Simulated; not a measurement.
# Se2In2, r2SCAN with spin-orbit coupling: a self-consistent calculation at fixed positions

Program: an electronic-structure code (development build), plane waves with its own PAW datasets. The cell is a known structure type with other elements put in, at an estimated volume. It was generated, and needn't be a real material.

## Input

Lengths are in Å, energies in eV and positions fractional. Keys for the starting density, mixing and convergence are left out.

```yaml
crystal:
  lattice:
    - [2.058921, 3.566151, 0.0]
    - [-2.058921, 3.566151, 0.0]
    - [0.0, 0.0, 6.692881]
  atoms:
    - { symbol: Se, position: [0.3333, 0.3334, 0.25] }
    - { symbol: Se, position: [0.6666, 0.6667, 0.75] }
    - { symbol: In, position: [0.0, 0.0, 0.0] }
    - { symbol: In, position: [0.0, 0.0, 0.5] }
kpoints:
  mp_grid: { grid: [5, 5, 3], shift: [0.0, 0.0, 0.5] }
magnetization:
  noncollinear: true
  spin_orbit: true
scf:
  occupations: { method: methfessel_paxton, width: 0.205 }
hamiltonian:
  pseudopotentials: { kind: paw_fr }
  xc: r2scan
basis:
  ecutwfc: 500
```

## Result

- Free energy: -22155.9537 eV per cell, -5538.9884 eV per atom (its zero depends on the PAW datasets)
- Energy extrapolated to zero smearing: -22155.9552 eV per cell
- Valence electrons: 58
- k-points at the start of the run: 18
- Spin: spinor wavefunctions, with every site's spin moment under 0.01 μB

Electrons near each atom are the smooth valence density's integral over a sphere (radii in Å: Se 1.40, In 1.40). The spheres may overlap, only waves up to 11 Å⁻¹ are summed, and the values aren't ionic charges.

| Atom | Electrons |
|---|---|
| Se 1 | 15.00 |
| Se 2 | 15.00 |
| In 3 | 11.32 |
| In 4 | 11.32 |

Long-wave Fourier components of the smooth valence density, as its integral over the cell times exp(-iG·r), in electrons:

| h k l | d, Å | Re | Im |
|---|---|---|---|
| 0 1 0 | 3.566 | 5.14 | 0.00 |
| 1 0 0 | 3.566 | 5.14 | 0.00 |
| 1 1 0 | 3.566 | 5.14 | 0.00 |
| 0 0 2 | 3.346 | -6.80 | 0.00 |
| 0 1 1 | 3.147 | -19.5 | 0.01 |
| 0 1 -1 | 3.147 | 19.5 | -0.01 |
| 1 0 1 | 3.147 | -19.5 | -0.01 |
| 1 0 -1 | 3.147 | 19.5 | 0.01 |
| 1 1 1 | 3.147 | 19.5 | 0.00 |
| 1 1 -1 | 3.147 | -19.5 | 0.00 |
| 0 1 2 | 2.440 | 21.6 | 0.00 |
| 0 1 -2 | 2.440 | 21.6 | 0.00 |
| 1 0 2 | 2.440 | 21.6 | 0.00 |
| 1 0 -2 | 2.440 | 21.6 | 0.00 |

This state isn't known to be the ground state.
